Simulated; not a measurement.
# Cu2O4Ga2, r2SCAN +U: a self-consistent calculation at fixed positions

Program: an electronic-structure code (development build), plane waves with its own PAW datasets. The cell matches entry 1531589 of the Crystallography Open Database, at 0.992 times its volume per atom.

## Input

Lengths are in Å, energies in eV and positions fractional. Keys for the starting density, mixing and convergence are left out.

```yaml
crystal:
  lattice:
    - [3.00298892, 0.0, 0.0]
    - [-1.50149446, 2.60066221, 0.0]
    - [0.0, 0.0, 11.41046029]
  atoms:
    - { symbol: Cu, position: [0.3333, 0.6667, 0.25] }
    - { symbol: Cu, position: [0.6666, 0.3333, 0.75] }
    - { symbol: O, position: [0.3333, 0.6667, 0.0882] }
    - { symbol: O, position: [0.6666, 0.3333, 0.5882] }
    - { symbol: O, position: [0.3333, 0.6667, 0.4118] }
    - { symbol: O, position: [0.6667, 0.3334, 0.9118] }
    - { symbol: Ga, position: [0.0, 0.0, 0.0] }
    - { symbol: Ga, position: [0.0, 0.0, 0.5] }
kpoints:
  mp_grid: { grid: [7, 7, 2], shift: [0.0, 0.0, 0.0] }
magnetization:
  spin_polarized: true
scf:
  occupations: { method: gaussian, width: 0.0194 }
hamiltonian:
  pseudopotentials: { kind: paw }
  xc: r2scan
  hubbard:
    projectors: all-electron-ortho-atomic
    sites: [{ species: Cu, l: d, u_eff: 3.87 }]
basis:
  ecutwfc: 500
```

## Result

- Free energy: -23117.9919 eV per cell, -2889.7490 eV per atom (its zero depends on the PAW datasets)
- Energy extrapolated to zero smearing: -23117.9919 eV per cell
- Valence electrons: 88
- k-points at the start of the run: 50
- Spin: collinear, with every site's spin moment under 0.01 μB

Electrons near each atom are the smooth valence density's integral over a sphere (radii in Å: Cu 1.40, O 0.95, Ga 1.40). The spheres may overlap, only waves up to 11 Å⁻¹ are summed, and the values aren't ionic charges.

| Atom | Electrons |
|---|---|
| Cu 1 | 18.93 |
| Cu 2 | 18.93 |
| O 3 | 5.78 |
| O 4 | 5.79 |
| O 5 | 5.79 |
| O 6 | 5.78 |
| Ga 7 | 12.72 |
| Ga 8 | 12.71 |

Long-wave Fourier components of the smooth valence density, as the integral over the cell of the density times exp(-iG·r), in electrons:

| h k l | d, Å | Re | Im |
|---|---|---|---|
| 0 0 2 | 5.705 | -2.21 | 0.00 |
| 0 0 4 | 2.853 | 35.7 | 0.00 |
| 1 0 0 | 2.601 | -5.08 | -0.01 |
| 1 -1 0 | 2.601 | -5.08 | -0.01 |
| 0 1 0 | 2.601 | -5.07 | 0.00 |
| 1 0 1 | 2.536 | -30.4 | -0.01 |
| 1 0 -1 | 2.536 | 30.4 | 0.01 |
| 1 -1 1 | 2.536 | 30.4 | 0.01 |
| 1 -1 -1 | 2.536 | -30.4 | -0.01 |
| 0 1 1 | 2.536 | 30.4 | 0.00 |
| 0 1 -1 | 2.536 | -30.4 | 0.00 |
| 1 0 2 | 2.366 | 25.3 | 0.01 |
| 1 0 -2 | 2.366 | 25.3 | 0.00 |
| 1 -1 2 | 2.366 | 25.3 | 0.00 |

This state isn't known to be the ground state.
